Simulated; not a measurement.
# Mg4Pt2Si2, PBE: a self-consistent calculation at fixed positions

Program: an electronic-structure code (development build), plane waves with its own PAW datasets. The cell is strained, with displaced atoms. It was generated, and needn't be a real material.

## Input

Lengths are in Å, energies in eV and positions fractional. Keys for the starting density, mixing and convergence are left out.

```yaml
crystal:
  lattice:
    - [2.165283, 3.673144, 0.059038]
    - [-2.079811, 3.623796, 0.009732]
    - [0.099006, 0.079726, 8.587553]
  atoms:
    - { symbol: Mg, position: [0.321952, 0.324887, 0.584577] }
    - { symbol: Mg, position: [0.672587, 0.645076, 0.086276] }
    - { symbol: Mg, position: [0.343688, 0.302156, 0.935091] }
    - { symbol: Mg, position: [0.663855, 0.667492, 0.408588] }
    - { symbol: Pt, position: [0.329077, 0.345796, 0.243666] }
    - { symbol: Pt, position: [0.655125, 0.689544, 0.761533] }
    - { symbol: Si, position: [0.959086, 0.996489, 0.267425] }
    - { symbol: Si, position: [0.005258, 0.003111, 0.746941] }
kpoints:
  mp_grid: { grid: [5, 5, 2], shift: [0.0, 0.5, 0.5] }
magnetization:
  spin_polarized: false
scf:
  occupations: { method: fermi_dirac }
  lower_state_search: "off"
hamiltonian:
  pseudopotentials: { kind: paw }
  xc: pbe
basis:
  ecutwfc: 420
```

## Result

- Free energy: -34017.2481 eV per cell, -4252.1560 eV per atom (its zero depends on the PAW datasets)
- Energy extrapolated to zero smearing: -34017.2141 eV per cell
- Valence electrons: 84
- k-points at the start of the run: 25
- Spin: not polarised

Electrons near each atom are the smooth valence density's integral over a sphere (radii in Å: Mg 1.40, Pt 1.40, Si 1.40). The spheres may overlap, only waves up to 11 Å⁻¹ are summed, and the values aren't ionic charges.

| Atom | Electrons |
|---|---|
| Mg 1 | 9.09 |
| Mg 2 | 9.22 |
| Mg 3 | 9.19 |
| Mg 4 | 9.19 |
| Pt 5 | 17.31 |
| Pt 6 | 17.23 |
| Si 7 | 3.67 |
| Si 8 | 3.57 |

Long-wave Fourier components of the smooth valence density, as the integral over the cell of the density times exp(-iG·r), in electrons:

| h k l | d, Å | Re | Im |
|---|---|---|---|
| 0 0 1 | 8.585 | 2.16 | -1.48 |
| 0 0 2 | 4.292 | -15.3 | 0.33 |
| 1 0 0 | 3.705 | -25.2 | -0.19 |
| 1 1 0 | 3.647 | -25.9 | -0.29 |
| 0 1 0 | 3.632 | -23.0 | -0.03 |
| 1 0 1 | 3.439 | -9.19 | 0.25 |
| 1 1 1 | 3.379 | 7.93 | -2.12 |
| 1 0 -1 | 3.366 | 5.53 | 0.97 |
| 0 1 -1 | 3.357 | 7.23 | -4.81 |
| 1 1 -1 | 3.335 | -9.31 | 1.34 |
| 0 1 1 | 3.332 | -8.96 | 3.33 |
| 0 0 3 | 2.862 | 0.09 | -0.20 |
| 1 0 2 | 2.846 | -1.45 | -2.14 |
| 1 1 2 | 2.805 | 3.64 | -0.17 |

This state isn't known to be the ground state.
